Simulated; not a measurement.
# Mo2O6La2, PBEsol +U: a self-consistent calculation at fixed positions

Program: an electronic-structure code (development build), plane waves with its own PAW datasets. The cell is a known structure type with other elements put in, at an estimated volume. It was generated, and needn't be a real material.

## Input

Lengths are in Å, energies in eV and positions fractional. Keys for the starting density, mixing and convergence are left out.

```yaml
crystal:
  lattice:
    - [4.17592357, 0.0, 0.0]
    - [0.0, 4.17592357, 0.0]
    - [0.0, 0.0, 8.35184715]
  atoms:
    - { symbol: Mo, position: [0.0, 0.0, 0.0], spin: -1.0 }
    - { symbol: Mo, position: [0.0, 0.0, 0.5], spin: 1.0 }
    - { symbol: O, position: [0.5, 0.0, 0.0] }
    - { symbol: O, position: [0.5, 0.0, 0.5] }
    - { symbol: O, position: [0.0, 0.5, 0.0] }
    - { symbol: O, position: [0.0, 0.5, 0.5] }
    - { symbol: O, position: [0.0, 0.0, 0.25] }
    - { symbol: O, position: [0.0, 0.0, 0.75] }
    - { symbol: La, position: [0.5, 0.5, 0.25] }
    - { symbol: La, position: [0.5, 0.5, 0.75] }
kpoints:
  mp_grid: { grid: [4, 4, 2], shift: [0.5, 0.5, 0.5] }
magnetization:
  spin_polarized: true
scf:
  occupations: { method: fermi_dirac, width: 0.0364 }
  lower_state_search: "off"
hamiltonian:
  pseudopotentials: { kind: paw }
  xc: pbesol
  hubbard:
    projectors: all-electron-ortho-atomic
    sites: [{ species: Mo, l: d, u_eff: 2.2 }]
basis:
  ecutwfc: 420
```

## Result

- Free energy: -25486.2271 eV per cell, -2548.6227 eV per atom (its zero depends on the PAW datasets)
- Valence electrons: 86
- Spin: collinear
- Total spin moment of the cell: about 0.0 μB

Electrons near each atom are the smooth valence density's integral over a sphere (radii in Å: Mo 1.40, O 0.95, La 1.40). The spheres may overlap, only waves up to 11 Å⁻¹ are summed, and the values aren't ionic charges. The spin moments are the program's own, from other spheres that don't overlap.

| Atom | Electrons | Spin moment, μB |
|---|---|---|
| Mo 1 | 12.90 | -1.49 |
| Mo 2 | 12.90 | 1.49 |
| O 3 | 5.65 | -0.06 |
| O 4 | 5.65 | 0.06 |
| O 5 | 5.65 | -0.06 |
| O 6 | 5.65 | 0.06 |
| O 7 | 5.64 | 0.00 |
| O 8 | 5.64 | 0.00 |
| La 9 | 8.00 | 0.00 |
| La 10 | 8.00 | 0.00 |

Long-wave Fourier components of the smooth valence density, as its integral over the cell times exp(-iG·r), in electrons:

| h k l | d, Å | Re | Im |
|---|---|---|---|
| 0 0 2 | 4.176 | 18.2 | 0.00 |
| 0 1 0 | 4.176 | 18.1 | 0.00 |
| 1 0 0 | 4.176 | 18.1 | 0.00 |
| 0 1 2 | 2.953 | 13.9 | 0.00 |
| 0 1 -2 | 2.953 | 13.9 | 0.00 |
| 1 0 2 | 2.953 | 13.9 | 0.00 |
| 1 0 -2 | 2.953 | 13.9 | 0.00 |
| 1 1 0 | 2.953 | 13.9 | 0.00 |
| 1 -1 0 | 2.953 | 13.9 | 0.00 |
| 1 1 2 | 2.411 | -15.8 | 0.00 |
| 1 1 -2 | 2.411 | -15.8 | 0.00 |
| 1 -1 2 | 2.411 | -15.8 | 0.00 |
| 1 -1 -2 | 2.411 | -15.8 | 0.00 |
| 0 0 4 | 2.088 | 31.7 | 0.00 |

This state isn't known to be the ground state.
